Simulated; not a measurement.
# KIn3Si2S8, BLYP: a self-consistent calculation at fixed positions

Program: an electronic-structure code (development build), plane waves with its own PAW datasets. The cell is a known structure type with other elements put in, at an estimated volume. It was generated, and needn't be a real material.

## Input

Lengths are in Å, energies in eV and positions fractional. Keys for the starting density, mixing and convergence are left out.

```yaml
crystal:
  lattice:
    - [3.875829, 6.713132, 0.0]
    - [-3.875829, 6.713132, 0.0]
    - [0.0, 0.0, 6.242431]
  atoms:
    - { symbol: K, position: [0.0, 0.0, 0.5] }
    - { symbol: In, position: [0.5, 0.5, 0.0] }
    - { symbol: In, position: [0.0, 0.5, 0.0] }
    - { symbol: In, position: [0.5, 0.0, 0.0] }
    - { symbol: Si, position: [0.66667, 0.66666, 0.5976] }
    - { symbol: Si, position: [0.33333, 0.33334, 0.4024] }
    - { symbol: S, position: [0.66667, 0.66666, 0.2346] }
    - { symbol: S, position: [0.33333, 0.33334, 0.7654] }
    - { symbol: S, position: [0.82064, 0.35872, 0.7614] }
    - { symbol: S, position: [0.82064, 0.82064, 0.7614] }
    - { symbol: S, position: [0.35872, 0.82064, 0.7614] }
    - { symbol: S, position: [0.17936, 0.64128, 0.2386] }
    - { symbol: S, position: [0.64128, 0.17936, 0.2386] }
    - { symbol: S, position: [0.17936, 0.17936, 0.2386] }
kpoints:
  mp_grid: { grid: [3, 3, 3], shift: [0.0, 0.0, 0.5] }
magnetization:
  spin_polarized: false
scf:
  occupations: { method: fermi_dirac }
  lower_state_search: "off"
hamiltonian:
  pseudopotentials: { kind: paw }
  xc: blyp
basis:
  ecutwfc: 420
```

## Result

- Free energy: -26923.2587 eV per cell, -1923.0899 eV per atom (its zero depends on the PAW datasets)
- Energy extrapolated to zero smearing: -26923.1291 eV per cell
- Valence electrons: 104
- k-points at the start of the run: 7
- Spin: not polarised

Electrons near each atom are the smooth valence density's integral over a sphere (radii in Å: K 1.40, In 1.40, Si 1.40, S 1.32). The spheres may overlap, only waves up to 11 Å⁻¹ are summed, and the values aren't ionic charges.

| Atom | Electrons |
|---|---|
| K 1 | 7.95 |
| In 2 | 11.47 |
| In 3 | 11.47 |
| In 4 | 11.47 |
| Si 5 | 3.43 |
| Si 6 | 3.43 |
| S 7 | 5.40 |
| S 8 | 5.40 |
| S 9 | 5.37 |
| S 10 | 5.37 |
| S 11 | 5.37 |
| S 12 | 5.37 |
| S 13 | 5.37 |
| S 14 | 5.37 |

Long-wave Fourier components of the smooth valence density, as its integral over the cell times exp(-iG·r), in electrons:

| h k l | d, Å | Re | Im |
|---|---|---|---|
| 0 1 0 | 6.713 | -9.29 | 0.00 |
| 1 0 0 | 6.713 | -9.29 | 0.00 |
| 1 1 0 | 6.713 | -9.29 | 0.00 |
| 0 0 1 | 6.242 | 24.1 | 0.00 |
| 0 1 1 | 4.571 | -18.8 | 0.00 |
| 0 1 -1 | 4.571 | -11.6 | 0.00 |
| 1 0 1 | 4.571 | -18.8 | 0.00 |
| 1 0 -1 | 4.571 | -11.6 | 0.00 |
| 1 1 1 | 4.571 | -11.6 | 0.00 |
| 1 1 -1 | 4.571 | -18.8 | 0.00 |
| 1 -1 0 | 3.876 | 0.82 | 0.00 |
| 1 2 0 | 3.876 | 0.82 | 0.00 |
| 2 1 0 | 3.876 | 0.82 | 0.00 |
| 0 2 0 | 3.357 | 16.5 | 0.00 |

This state isn't known to be the ground state.
